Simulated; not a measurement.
# ErH2, PBEsol: a self-consistent calculation at fixed positions

Program: an electronic-structure code (development build), plane waves with its own PAW datasets. The cell is strained, with displaced atoms. It was generated, and needn't be a real material.

## Input

Lengths are in Å, energies in eV and positions fractional. Keys for the starting density, mixing and convergence are left out.

```yaml
crystal:
  lattice:
    - [4.3e-05, 2.636024, 2.634747]
    - [2.635113, 0.000931, 2.63386]
    - [2.637284, 2.637307, -0.00124]
  atoms:
    - { symbol: Er, position: [0.082391, 0.927123, 0.960825] }
    - { symbol: H, position: [0.256494, 0.261899, 0.215919] }
    - { symbol: H, position: [0.746069, 0.820337, 0.655488] }
kpoints:
  mp_grid: { grid: [6, 6, 6], shift: [0.0, 0.0, 0.0] }
magnetization:
  spin_polarized: false
scf:
  occupations: { method: fermi_dirac, width: 0.0117 }
  lower_state_search: "off"
hamiltonian:
  pseudopotentials: { kind: paw }
  xc: pbesol
basis:
  ecutwfc: 420
```

## Result

- Free energy: -12005.0253 eV per cell, -4001.6751 eV per atom (its zero depends on the PAW datasets)
- Energy extrapolated to zero smearing: -12005.0121 eV per cell
- Valence electrons: 24
- k-points at the start of the run: 112
- Spin: not polarised

Electrons near each atom are the smooth valence density's integral over a sphere (radii in Å: Er 1.40, H 0.66). The spheres may overlap, only waves up to 11 Å⁻¹ are summed, and the values aren't ionic charges.

| Atom | Electrons |
|---|---|
| Er 1 | 20.07 |
| H 2 | 0.67 |
| H 3 | 0.68 |

Long-wave Fourier components of the smooth valence density, as its integral over the cell times exp(-iG·r), in electrons:

| h k l | d, Å | Re | Im |
|---|---|---|---|
| 0 0 1 | 3.045 | 14.0 | 3.48 |
| 1 1 1 | 3.043 | 14.5 | 2.73 |
| 1 0 0 | 3.043 | 12.7 | -7.25 |
| 0 1 0 | 3.042 | 13.5 | 6.40 |
| 1 0 1 | 2.636 | 11.6 | -4.12 |
| 0 1 1 | 2.636 | 8.77 | 8.44 |
| 1 1 0 | 2.635 | 12.0 | -0.43 |
| 1 1 2 | 1.865 | 9.29 | 4.39 |
| 1 0 -1 | 1.864 | 7.59 | -6.87 |
| 0 1 -1 | 1.864 | 9.87 | 1.50 |
| 2 1 1 | 1.863 | 9.77 | -2.96 |
| 1 -1 0 | 1.863 | 6.09 | -7.62 |
| 1 2 1 | 1.863 | 8.38 | 5.58 |
| 0 1 2 | 1.590 | 4.42 | 6.11 |

This state isn't known to be the ground state.
